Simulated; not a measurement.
# Pd12Te4, r2SCAN: a self-consistent calculation at fixed positions

Program: an electronic-structure code (development build), plane waves with its own PAW datasets. The cell is a known structure type with other elements put in, at an estimated volume. It was generated, and needn't be a real material.

## Input

Lengths are in Å, energies in eV and positions fractional. Keys for the starting density, mixing and convergence are left out.

```yaml
crystal:
  lattice:
    - [6.549802, 0.0, 0.0]
    - [0.0, 8.166685, 0.0]
    - [0.0, 0.0, 5.666769]
  atoms:
    - { symbol: Pd, position: [0.0264, 0.25, 0.87] }
    - { symbol: Pd, position: [0.4736, 0.75, 0.37] }
    - { symbol: Pd, position: [0.5264, 0.25, 0.63] }
    - { symbol: Pd, position: [0.9736, 0.75, 0.13] }
    - { symbol: Te, position: [0.8834, 0.25, 0.455] }
    - { symbol: Te, position: [0.6166, 0.75, 0.955] }
    - { symbol: Te, position: [0.3834, 0.25, 0.045] }
    - { symbol: Te, position: [0.1166, 0.75, 0.545] }
    - { symbol: Pd, position: [0.1763, 0.0636, 0.3373] }
    - { symbol: Pd, position: [0.3237, 0.9364, 0.8373] }
    - { symbol: Pd, position: [0.6763, 0.4364, 0.1627] }
    - { symbol: Pd, position: [0.8237, 0.5636, 0.6627] }
    - { symbol: Pd, position: [0.8237, 0.9364, 0.6627] }
    - { symbol: Pd, position: [0.6763, 0.0636, 0.1627] }
    - { symbol: Pd, position: [0.3237, 0.5636, 0.8373] }
    - { symbol: Pd, position: [0.1763, 0.4364, 0.3373] }
kpoints:
  mp_grid: { grid: [3, 3, 3], shift: [0.0, 0.0, 0.0] }
magnetization:
  spin_polarized: false
scf:
  occupations: { method: fermi_dirac }
  lower_state_search: "off"
hamiltonian:
  pseudopotentials: { kind: paw }
  xc: r2scan
basis:
  ecutwfc: 500
```

## Result

- Free energy: -111809.7012 eV per cell, -6988.1063 eV per atom (its zero depends on the PAW datasets)
- Energy extrapolated to zero smearing: -111809.5529 eV per cell
- Valence electrons: 280
- k-points at the start of the run: 8
- Spin: not polarised

Electrons near each atom are the smooth valence density's integral over a sphere (radii in Å: Pd 1.40, Te 1.40). The spheres may overlap, only waves up to 11 Å⁻¹ are summed, and the values aren't ionic charges.

| Atom | Electrons |
|---|---|
| Pd 1 | 17.27 |
| Pd 2 | 17.27 |
| Pd 3 | 17.27 |
| Pd 4 | 17.27 |
| Te 5 | 14.43 |
| Te 6 | 14.43 |
| Te 7 | 14.43 |
| Te 8 | 14.43 |
| Pd 9 | 17.29 |
| Pd 10 | 17.29 |
| Pd 11 | 17.29 |
| Pd 12 | 17.29 |
| Pd 13 | 17.29 |
| Pd 14 | 17.29 |
| Pd 15 | 17.29 |
| Pd 16 | 17.29 |

Long-wave Fourier components of the smooth valence density, as its integral over the cell times exp(-iG·r), in electrons:

| h k l | d, Å | Re | Im |
|---|---|---|---|
| 0 1 1 | 4.656 | -9.87 | 0.00 |
| 0 1 -1 | 4.656 | 9.87 | 0.00 |
| 1 0 1 | 4.285 | -21.8 | 0.00 |
| 1 0 -1 | 4.285 | -21.8 | 0.00 |
| 0 2 0 | 4.083 | -24.1 | 0.00 |
| 1 1 1 | 3.795 | -14.8 | 0.00 |
| 1 1 -1 | 3.795 | -14.8 | 0.00 |
| 1 -1 1 | 3.795 | 14.8 | 0.00 |
| 1 -1 -1 | 3.795 | 14.8 | 0.00 |
| 2 0 0 | 3.275 | -8.37 | 0.00 |
| 2 1 0 | 3.040 | -7.45 | 0.00 |
| 2 -1 0 | 3.040 | 7.45 | 0.00 |
| 1 2 1 | 2.956 | -19.7 | 0.00 |
| 1 2 -1 | 2.956 | -19.7 | 0.00 |

This state isn't known to be the ground state.
